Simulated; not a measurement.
# O4Na4Cu4, PBE +U: a self-consistent calculation at fixed positions

Program: an electronic-structure code (development build), plane waves with its own PAW datasets. The cell is strained, with displaced atoms. It was generated, and needn't be a real material.

## Input

Lengths are in Å, energies in eV and positions fractional. Keys for the starting density, mixing and convergence are left out.

```yaml
crystal:
  lattice:
    - [-0.104248, -0.071794, 4.734655]
    - [4.547565, -4.639843, 2.336511]
    - [4.51318, 4.50121, -2.534485]
  atoms:
    - { symbol: O, position: [0.966777, 0.287635, 0.298229] }
    - { symbol: O, position: [0.300497, 0.703792, 0.294853] }
    - { symbol: O, position: [0.986795, 0.707691, 0.723396] }
    - { symbol: O, position: [0.672541, 0.299751, 0.721818] }
    - { symbol: Na, position: [0.212876, 0.327077, 0.675591] }
    - { symbol: Na, position: [0.491992, 0.313205, 0.335846] }
    - { symbol: Na, position: [0.809242, 0.670639, 0.319792] }
    - { symbol: Na, position: [0.495402, 0.677424, 0.66617] }
    - { symbol: Cu, position: [0.176863, 0.96182, 0.310757] }
    - { symbol: Cu, position: [0.157657, 0.713161, 0.009178] }
    - { symbol: Cu, position: [0.827427, 0.031979, 0.721778] }
    - { symbol: Cu, position: [0.865505, 0.280034, 0.991591] }
kpoints:
  mp_grid: { grid: [4, 3, 3], shift: [0.0, 0.5, 0.0] }
magnetization:
  spin_polarized: false
scf:
  occupations: { method: fermi_dirac }
hamiltonian:
  pseudopotentials: { kind: paw }
  xc: pbe
  hubbard:
    projectors: all-electron-ortho-atomic
    sites: [{ species: Cu, l: d, u_eff: 2.6 }]
basis:
  ecutwfc: 420
```

## Result

- Free energy: -34714.8289 eV per cell, -2892.9024 eV per atom (its zero depends on the PAW datasets)
- Energy extrapolated to zero smearing: -34714.8288 eV per cell
- Valence electrons: 136
- k-points at the start of the run: 19
- Spin: not polarised

Electrons near each atom are the smooth valence density's integral over a sphere (radii in Å: O 0.95, Na 1.40, Cu 1.40). The spheres may overlap, only waves up to 11 Å⁻¹ are summed, and the values aren't ionic charges.

| Atom | Electrons |
|---|---|
| O 1 | 5.57 |
| O 2 | 5.78 |
| O 3 | 5.61 |
| O 4 | 5.80 |
| Na 5 | 8.52 |
| Na 6 | 8.33 |
| Na 7 | 8.34 |
| Na 8 | 8.37 |
| Cu 9 | 19.17 |
| Cu 10 | 19.28 |
| Cu 11 | 19.01 |
| Cu 12 | 19.27 |

Eigenvalues of the Hubbard occupation matrices (for one spin):

- Cu 9 3d: 0.86 0.99 1.00 1.00 1.00
- Cu 10 3d: 0.85 0.99 1.00 1.00 1.00
- Cu 11 3d: 0.87 1.00 1.00 1.00 1.00
- Cu 12 3d: 0.86 0.99 1.00 1.00 1.00

Long-wave Fourier components of the smooth valence density, as the integral over the cell of the density times exp(-iG·r), in electrons:

| h k l | d, Å | Re | Im |
|---|---|---|---|
| 0 1 0 | 6.508 | 6.44 | 0.24 |
| 0 0 1 | 6.305 | 4.89 | 1.18 |
| 0 1 -1 | 4.531 | -16.9 | -1.03 |
| 0 1 1 | 4.525 | 0.52 | 0.03 |
| 1 0 -1 | 4.271 | 45.6 | 2.99 |
| 1 1 -1 | 4.248 | 41.5 | 1.47 |
| 1 0 0 | 4.140 | 30.5 | -1.34 |
| 1 1 0 | 4.117 | 41.9 | 0.79 |
| 0 2 0 | 3.254 | -33.0 | -0.82 |
| 0 0 2 | 3.153 | -26.5 | 6.81 |
| 1 -1 -1 | 3.139 | -0.17 | 1.67 |
| 1 0 -2 | 3.137 | 1.40 | -9.00 |
| 1 1 -2 | 3.129 | -7.52 | -8.87 |
| 1 2 -1 | 3.112 | -16.2 | 0.71 |

This state isn't known to be the ground state.
